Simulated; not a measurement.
# PuAu2Si2, PBE with spin-orbit coupling: a self-consistent calculation at fixed positions

Program: an electronic-structure code (development build), plane waves with its own PAW datasets. The cell matches entry 1510460 of the Crystallography Open Database, at 1.011 times its volume per atom.

## Input

Lengths are in Å, energies in eV and positions fractional. Keys for the starting density, mixing and convergence are left out.

```yaml
crystal:
  lattice:
    - [0.0, 4.266075, 0.0]
    - [4.266075, 0.0, 0.0]
    - [2.133038, 2.133038, -5.115577]
  atoms:
    - { symbol: Pu, position: [0.0, 0.0, 0.0] }
    - { symbol: Au, position: [0.75, 0.25, 0.5] }
    - { symbol: Au, position: [0.25, 0.75, 0.5] }
    - { symbol: Si, position: [0.3312, 0.3312, 0.3376] }
    - { symbol: Si, position: [0.6688, 0.6688, 0.6624] }
kpoints:
  mp_grid: { grid: [5, 5, 4], shift: [0.5, 0.5, 0.0] }
magnetization:
  noncollinear: true
  spin_orbit: true
scf:
  occupations: { method: fermi_dirac }
hamiltonian:
  pseudopotentials: { kind: paw_fr }
  xc: pbe
basis:
  ecutwfc: 420
```

## Result

- Free energy: -42812.5358 eV per cell, -8562.5072 eV per atom (its zero depends on the PAW datasets)
- Energy extrapolated to zero smearing: -42812.4195 eV per cell
- Valence electrons: 62
- k-points at the start of the run: 33
- Spin: spinor wavefunctions, with every site's spin moment under 0.01 μB

Electrons near each atom are the smooth valence density's integral over a sphere (radii in Å: Pu 1.40, Au 1.40, Si 1.40). The spheres may overlap, only waves up to 11 Å⁻¹ are summed, and the values aren't ionic charges.

| Atom | Electrons |
|---|---|
| Pu 1 | 13.11 |
| Au 2 | 18.52 |
| Au 3 | 18.52 |
| Si 4 | 4.20 |
| Si 5 | 4.20 |

Long-wave Fourier components of the smooth valence density, as the integral over the cell of the density times exp(-iG·r), in electrons:

| h k l | d, Å | Re | Im |
|---|---|---|---|
| 0 0 1 | 5.116 | -22.5 | 0.00 |
| 0 1 0 | 3.938 | 7.99 | 0.00 |
| 0 1 1 | 3.938 | 7.99 | 0.00 |
| 1 0 0 | 3.938 | 7.99 | 0.00 |
| 1 0 1 | 3.938 | 7.99 | 0.00 |
| 1 1 1 | 3.017 | -13.9 | 0.00 |
| 1 -1 0 | 3.017 | -13.9 | 0.00 |
| 0 1 2 | 2.664 | 7.63 | 0.00 |
| 0 1 -1 | 2.664 | 7.63 | 0.00 |
| 1 0 2 | 2.664 | 7.63 | 0.00 |
| 1 0 -1 | 2.664 | 7.63 | 0.00 |
| 1 1 0 | 2.598 | 25.5 | 0.00 |
| 1 1 2 | 2.598 | 25.5 | 0.00 |
| 1 -1 1 | 2.598 | 25.5 | 0.00 |

A later search on this cell and these settings reached a state 240 meV per atom lower, so the state above isn't the ground state. An open f shell has many self-consistent states, and a run often ends in a higher one.
